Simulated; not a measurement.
# Ba2CoO6W, a composed functional: a self-consistent calculation at fixed positions

Program: an electronic-structure code (development build), plane waves with its own PAW datasets. The cell is strained, with displaced atoms. It was generated, and needn't be a real material.

## Input

Lengths are in Å, energies in eV and positions fractional. Keys for the starting density, mixing and convergence are left out.

```yaml
crystal:
  lattice:
    - [-0.074143, 3.799413, 4.010175]
    - [4.030932, -0.136063, 4.072094]
    - [3.981249, 3.811649, -0.08638]
  atoms:
    - { symbol: Ba, position: [0.240576, 0.247056, 0.241044] }
    - { symbol: Ba, position: [0.75038, 0.753611, 0.760405] }
    - { symbol: Co, position: [0.979431, 0.979217, 0.00915] }
    - { symbol: O, position: [0.72797, 0.274524, 0.253091] }
    - { symbol: O, position: [0.245529, 0.737634, 0.266704] }
    - { symbol: O, position: [0.264391, 0.758764, 0.736381] }
    - { symbol: O, position: [0.756065, 0.262591, 0.745296] }
    - { symbol: O, position: [0.266842, 0.270826, 0.728857] }
    - { symbol: O, position: [0.740778, 0.723674, 0.252369] }
    - { symbol: W, position: [0.493828, 0.494177, 0.511439] }
kpoints:
  mp_grid: { grid: [4, 4, 4], shift: [0.5, 0.5, 0.5] }
magnetization:
  spin_polarized: false
scf:
  occupations: { method: fermi_dirac }
  lower_state_search: "off"
hamiltonian:
  pseudopotentials: { kind: paw }
  xc: { exchange: { b88: 0.87, rpbe: 0.13 }, correlation: lda }
basis:
  ecutwfc: 420
```

## Result

- Free energy: -31204.8421 eV per cell, -3120.4842 eV per atom (its zero depends on the PAW datasets)
- Energy extrapolated to zero smearing: -31204.7696 eV per cell
- Valence electrons: 87
- k-points at the start of the run: 32
- Spin: not polarised

Electrons near each atom are the smooth valence density's integral over a sphere (radii in Å: Ba 1.40, Co 1.39, O 0.95, W 1.40). The spheres may overlap, only waves up to 11 Å⁻¹ are summed, and the values aren't ionic charges.

| Atom | Electrons |
|---|---|
| Ba 1 | 7.45 |
| Ba 2 | 7.48 |
| Co 3 | 16.85 |
| O 4 | 5.78 |
| O 5 | 5.80 |
| O 6 | 5.77 |
| O 7 | 5.81 |
| O 8 | 5.82 |
| O 9 | 5.80 |
| W 10 | 13.57 |

Long-wave Fourier components of the smooth valence density, as its integral over the cell times exp(-iG·r), in electrons:

| h k l | d, Å | Re | Im |
|---|---|---|---|
| 0 1 0 | 4.713 | 1.65 | 1.61 |
| 0 0 1 | 4.632 | 3.19 | -0.20 |
| 1 0 0 | 4.614 | 3.05 | 1.52 |
| 1 1 1 | 4.499 | 1.91 | 2.74 |
| 1 1 0 | 4.082 | 22.8 | 3.23 |
| 0 1 1 | 4.042 | 23.1 | 1.92 |
| 1 0 1 | 3.870 | 23.0 | 1.85 |
| 1 0 -1 | 2.882 | 16.6 | 4.36 |
| 0 1 -1 | 2.863 | 16.5 | 1.88 |
| 1 2 1 | 2.862 | 16.2 | 4.79 |
| 1 -1 0 | 2.840 | 16.6 | -1.26 |
| 2 1 1 | 2.757 | 15.2 | 4.47 |
| 1 1 2 | 2.752 | 15.4 | 3.18 |
| 1 2 0 | 2.476 | 6.04 | 3.65 |

This state isn't known to be the ground state.
